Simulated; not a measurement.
# La2Mn2O2P2, PBE with spin-orbit coupling: a self-consistent calculation at fixed positions

Program: an electronic-structure code (development build), plane waves with its own PAW datasets. The cell is a known structure type with other elements put in, at an estimated volume. It was generated, and needn't be a real material.

## Input

Lengths are in Å, energies in eV and positions fractional. Keys for the starting density, mixing and convergence are left out.

```yaml
crystal:
  lattice:
    - [4.095994, 0.0, 0.0]
    - [0.0, 4.095994, 0.0]
    - [0.0, 0.0, 8.199885]
  atoms:
    - { symbol: La, position: [0.25, 0.25, 0.1531] }
    - { symbol: La, position: [0.75, 0.75, 0.8469] }
    - { symbol: Mn, position: [0.75, 0.25, 0.5], spin: 4.5, spin_axis: [0.0, 0.0, 1.0] }
    - { symbol: Mn, position: [0.25, 0.75, 0.5], spin: -4.5, spin_axis: [0.0, 0.0, 1.0] }
    - { symbol: O, position: [0.75, 0.25, 0.0] }
    - { symbol: O, position: [0.25, 0.75, 0.0] }
    - { symbol: P, position: [0.25, 0.25, 0.626] }
    - { symbol: P, position: [0.75, 0.75, 0.374] }
kpoints:
  mp_grid: { grid: [5, 5, 3], shift: [0.0, 0.0, 0.0] }
magnetization:
  noncollinear: true
  spin_orbit: true
scf:
  occupations: { method: fermi_dirac }
hamiltonian:
  pseudopotentials: { kind: paw_fr }
  xc: pbe
basis:
  ecutwfc: 420
```

## Result

- Free energy: -22965.5152 eV per cell, -2870.6894 eV per atom (its zero depends on the PAW datasets)
- Energy extrapolated to zero smearing: -22965.4381 eV per cell
- Valence electrons: 74
- k-points at the start of the run: 15
- Spin: spinor wavefunctions
- Total spin moment of the cell: about (0.0, 0.0, 0.0) μB

Electrons near each atom are the smooth valence density's integral over a sphere (radii in Å: La 1.40, Mn 1.40, O 0.95, P 1.39). The spheres may overlap, only waves up to 11 Å⁻¹ are summed, and the values aren't ionic charges. The spin moments are the program's own, under a smooth weight round each atom that overlaps its neighbours', so an atom can show some of a neighbour's spin and they needn't add up to the total.

| Atom | Electrons | Spin moment (x, y, z), μB |
|---|---|---|
| La 1 | 8.25 | 0.00, 0.00, 0.00 |
| La 2 | 8.25 | 0.00, 0.00, 0.00 |
| Mn 3 | 14.88 | 0.00, 0.00, 2.19 |
| Mn 4 | 14.88 | 0.00, 0.00, -2.19 |
| O 5 | 5.68 | 0.00, 0.00, -0.01 |
| O 6 | 5.68 | 0.00, 0.00, 0.01 |
| P 7 | 4.92 | 0.00, 0.00, 0.00 |
| P 8 | 4.92 | 0.00, 0.00, 0.00 |

Long-wave Fourier components of the smooth valence density, as its integral over the cell times exp(-iG·r), in electrons:

| h k l | d, Å | Re | Im |
|---|---|---|---|
| 0 0 1 | 8.200 | -12.1 | 0.00 |
| 0 0 2 | 4.100 | 30.6 | 0.00 |
| 0 1 1 | 3.664 | -5.19 | 0.00 |
| 0 1 -1 | 3.664 | 5.19 | 0.00 |
| 1 0 1 | 3.664 | -5.19 | 0.00 |
| 1 0 -1 | 3.664 | 5.19 | 0.00 |
| 0 1 2 | 2.898 | -10.5 | 0.00 |
| 0 1 -2 | 2.898 | 10.5 | 0.00 |
| 1 0 2 | 2.898 | -10.5 | 0.00 |
| 1 0 -2 | 2.898 | 10.5 | 0.00 |
| 1 1 0 | 2.896 | 18.3 | 0.00 |
| 1 -1 0 | 2.896 | -18.3 | 0.00 |
| 0 0 3 | 2.733 | -15.6 | 0.00 |
| 1 1 1 | 2.731 | -12.9 | 0.00 |

This state isn't known to be the ground state.
